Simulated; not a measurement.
# NbH2, PBE: a self-consistent calculation at fixed positions

Program: an electronic-structure code (development build), plane waves with its own PAW datasets. The cell is a crystal's, with a point defect. It was generated, and needn't be a real material.

## Input

Lengths are in Å, energies in eV and positions fractional. Keys for the starting density, mixing and convergence are left out.

```yaml
crystal:
  lattice:
    - [-0.035816, 2.191692, 2.213481]
    - [2.312048, -0.061546, 2.239211]
    - [2.252227, 2.157601, -0.001725]
  atoms:
    - { symbol: Nb, position: [0.139837, 0.273706, 0.289987] }
    - { symbol: H, position: [0.766594, 0.782393, 0.644487] }
    - { symbol: H, position: [0.014847, 0.959954, 0.998134] }
kpoints:
  mp_grid: { grid: [7, 7, 7], shift: [0.5, 0.5, 0.0] }
magnetization:
  spin_polarized: false
scf:
  occupations: { method: fermi_dirac }
  lower_state_search: "off"
hamiltonian:
  pseudopotentials: { kind: paw }
  xc: pbe
basis:
  ecutwfc: 420
```

## Result

- Free energy: -4583.9847 eV per cell, -1527.9949 eV per atom (its zero depends on the PAW datasets)
- Energy extrapolated to zero smearing: -4583.9645 eV per cell
- Valence electrons: 15
- k-points at the start of the run: 172
- Spin: not polarised

Electrons near each atom are the smooth valence density's integral over a sphere (radii in Å: Nb 1.40, H 0.66). The spheres may overlap, only waves up to 11 Å⁻¹ are summed, and the values aren't ionic charges.

| Atom | Electrons |
|---|---|
| Nb 1 | 11.57 |
| H 2 | 0.67 |
| H 3 | 0.79 |

Long-wave Fourier components of the smooth valence density, as its integral over the cell times exp(-iG·r), in electrons:

| h k l | d, Å | Re | Im |
|---|---|---|---|
| 0 1 0 | 2.646 | -0.19 | -5.02 |
| 1 0 0 | 2.606 | 4.31 | -3.91 |
| 0 0 1 | 2.555 | -1.21 | -4.90 |
| 1 1 1 | 2.551 | -0.85 | 4.84 |
| 0 1 1 | 2.298 | -4.26 | 1.77 |
| 1 1 0 | 2.227 | -3.74 | -2.08 |
| 1 0 1 | 2.204 | -3.86 | -2.18 |
| 1 -1 0 | 1.625 | 2.15 | 1.63 |
| 1 2 1 | 1.608 | 2.77 | 0.49 |
| 1 0 -1 | 1.591 | 1.80 | 1.51 |
| 0 1 -1 | 1.576 | 2.60 | 0.06 |
| 1 1 2 | 1.558 | 2.49 | 0.39 |
| 2 1 1 | 1.557 | 1.71 | 1.78 |
| 0 2 1 | 1.399 | 0.96 | 1.13 |

This state isn't known to be the ground state.
